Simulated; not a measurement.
# Ba4Cd4Sb6, r2SCAN: a self-consistent calculation at fixed positions

Program: an electronic-structure code (development build), plane waves with its own PAW datasets. The cell is a slab in vacuum. It was generated, and needn't be a real material.

## Input

Lengths are in Å, energies in eV and positions fractional. Keys for the starting density, mixing and convergence are left out.

```yaml
crystal:
  lattice:
    - [9.266261, 0.0, 0.0]
    - [-1.585729, 10.812597, 0.0]
    - [0.0, 0.0, 20.77808729]
  atoms:
    - { symbol: Ba, position: [0.767759, 0.396667, 0.55981711] }
    - { symbol: Ba, position: [0.109148, 0.673256, 0.43813195] }
    - { symbol: Ba, position: [0.630455, 0.015484, 0.58911965] }
    - { symbol: Ba, position: [0.248982, 0.068415, 0.41127731] }
    - { symbol: Cd, position: [0.709215, 0.735371, 0.50636786] }
    - { symbol: Cd, position: [0.175306, 0.351583, 0.49147734] }
    - { symbol: Cd, position: [0.368342, 0.737172, 0.59091519] }
    - { symbol: Cd, position: [0.513257, 0.352848, 0.40908482] }
    - { symbol: Sb, position: [0.965697, 0.917021, 0.5164695] }
    - { symbol: Sb, position: [0.906288, 0.155104, 0.47845236] }
    - { symbol: Sb, position: [0.428975, 0.250261, 0.53502957] }
    - { symbol: Sb, position: [0.457358, 0.825481, 0.46432037] }
    - { symbol: Sb, position: [0.119757, 0.529458, 0.59007127] }
    - { symbol: Sb, position: [0.754507, 0.551765, 0.41290592] }
kpoints:
  mp_grid: { grid: [2, 2, 1], shift: [0.0, 0.5, 0.0] }
magnetization:
  spin_polarized: false
scf:
  occupations: { method: fermi_dirac }
  lower_state_search: "off"
hamiltonian:
  pseudopotentials: { kind: paw }
  xc: r2scan
efield:
  axis: 3
  dipole_correction: true
  amplitude: -0.221
basis:
  ecutwfc: 500
```

## Result

- Free energy: -95927.6630 eV per cell, -6851.9759 eV per atom (its zero depends on the PAW datasets)
- Energy extrapolated to zero smearing: -95927.4785 eV per cell
- Valence electrons: 210
- k-points at the start of the run: 2
- Spin: not polarised

Electrons near each atom are the smooth valence density's integral over a sphere (radii in Å: Ba 1.40, Cd 1.40, Sb 1.40). The spheres may overlap, only waves up to 11 Å⁻¹ are summed, and the values aren't ionic charges.

| Atom | Electrons |
|---|---|
| Ba 1 | 7.35 |
| Ba 2 | 7.33 |
| Ba 3 | 7.32 |
| Ba 4 | 7.32 |
| Cd 5 | 18.70 |
| Cd 6 | 18.65 |
| Cd 7 | 18.63 |
| Cd 8 | 18.63 |
| Sb 9 | 13.07 |
| Sb 10 | 13.05 |
| Sb 11 | 13.13 |
| Sb 12 | 13.12 |
| Sb 13 | 13.05 |
| Sb 14 | 13.08 |

Long-wave Fourier components of the smooth valence density, as its integral over the cell times exp(-iG·r), in electrons:

| h k l | d, Å | Re | Im |
|---|---|---|---|
| 0 0 1 | 20.778 | -191 | -0.46 |
| 0 1 0 | 10.813 | -21.7 | 6.48 |
| 0 0 2 | 10.389 | 141 | 1.22 |
| 0 1 1 | 9.592 | 4.88 | -1.68 |
| 0 1 -1 | 9.592 | 29.4 | -8.85 |
| 1 0 0 | 9.168 | -16.3 | -4.70 |
| 1 0 1 | 8.388 | 20.6 | 6.05 |
| 1 0 -1 | 8.388 | 3.79 | -0.06 |
| 1 -1 0 | 7.554 | 10.7 | 8.36 |
| 0 1 2 | 7.491 | 13.8 | -3.60 |
| 0 1 -2 | 7.491 | -24.4 | 7.90 |
| 1 -1 1 | 7.100 | -37.6 | -29.6 |
| 1 -1 -1 | 7.100 | 10.2 | 9.15 |
| 0 0 3 | 6.926 | -80.0 | -2.22 |

This state isn't known to be the ground state.
